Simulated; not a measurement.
# Ni4Se8, PBE: a self-consistent calculation at fixed positions

Program: an electronic-structure code (development build), plane waves with its own PAW datasets. The cell is a known structure type with other elements put in, at an estimated volume. It was generated, and needn't be a real material.

## Input

Lengths are in Å, energies in eV and positions fractional. Keys for the starting density, mixing and convergence are left out.

```yaml
crystal:
  lattice:
    - [5.6943, 0.0, 0.0]
    - [0.0, 5.773941, 0.0]
    - [0.0, 0.0, 7.635539]
  atoms:
    - { symbol: Ni, position: [0.0, 0.0, 0.0] }
    - { symbol: Ni, position: [0.5, 0.0, 0.5] }
    - { symbol: Ni, position: [0.5, 0.5, 0.0] }
    - { symbol: Ni, position: [0.0, 0.5, 0.5] }
    - { symbol: Se, position: [0.39, 0.38, 0.41] }
    - { symbol: Se, position: [0.11, 0.62, 0.91] }
    - { symbol: Se, position: [0.89, 0.12, 0.59] }
    - { symbol: Se, position: [0.61, 0.88, 0.09] }
    - { symbol: Se, position: [0.61, 0.62, 0.59] }
    - { symbol: Se, position: [0.89, 0.38, 0.09] }
    - { symbol: Se, position: [0.11, 0.88, 0.41] }
    - { symbol: Se, position: [0.39, 0.12, 0.91] }
kpoints:
  mp_grid: { grid: [3, 3, 3], shift: [0.5, 0.5, 0.0] }
magnetization:
  spin_polarized: false
scf:
  occupations: { method: fermi_dirac, width: 0.1167 }
  lower_state_search: "off"
hamiltonian:
  pseudopotentials: { kind: paw }
  xc: pbe
basis:
  ecutwfc: 420
```

## Result

- Free energy: -67113.4991 eV per cell, -5592.7916 eV per atom (its zero depends on the PAW datasets)
- Energy extrapolated to zero smearing: -67113.4117 eV per cell
- Valence electrons: 200
- k-points at the start of the run: 8
- Spin: not polarised

Electrons near each atom are the smooth valence density's integral over a sphere (radii in Å: Ni 1.38, Se 1.40). The spheres may overlap, only waves up to 11 Å⁻¹ are summed, and the values aren't ionic charges.

| Atom | Electrons |
|---|---|
| Ni 1 | 17.59 |
| Ni 2 | 17.59 |
| Ni 3 | 17.59 |
| Ni 4 | 17.59 |
| Se 5 | 15.07 |
| Se 6 | 15.07 |
| Se 7 | 15.07 |
| Se 8 | 15.07 |
| Se 9 | 15.07 |
| Se 10 | 15.07 |
| Se 11 | 15.07 |
| Se 12 | 15.07 |

Long-wave Fourier components of the smooth valence density, as the integral over the cell of the density times exp(-iG·r), in electrons:

| h k l | d, Å | Re | Im |
|---|---|---|---|
| 0 0 2 | 3.818 | 102 | 0.00 |
| 1 1 1 | 3.581 | 13.3 | 0.00 |
| 1 1 -1 | 3.581 | 13.3 | 0.00 |
| 1 -1 1 | 3.581 | 13.3 | 0.00 |
| 1 -1 -1 | 3.581 | 13.3 | 0.00 |
| 1 0 2 | 3.171 | 51.5 | 0.00 |
| 1 0 -2 | 3.171 | -51.5 | 0.00 |
| 0 2 0 | 2.887 | 58.8 | 0.00 |
| 2 0 0 | 2.847 | 68.8 | 0.00 |
| 1 1 2 | 2.779 | -39.3 | 0.00 |
| 1 1 -2 | 2.779 | 39.3 | 0.00 |
| 1 -1 2 | 2.779 | 39.3 | 0.00 |
| 1 -1 -2 | 2.779 | -39.3 | 0.00 |
| 0 2 1 | 2.700 | 43.2 | 0.00 |

This state isn't known to be the ground state. Spin polarisation was switched off, and a magnetic state may lie much lower.
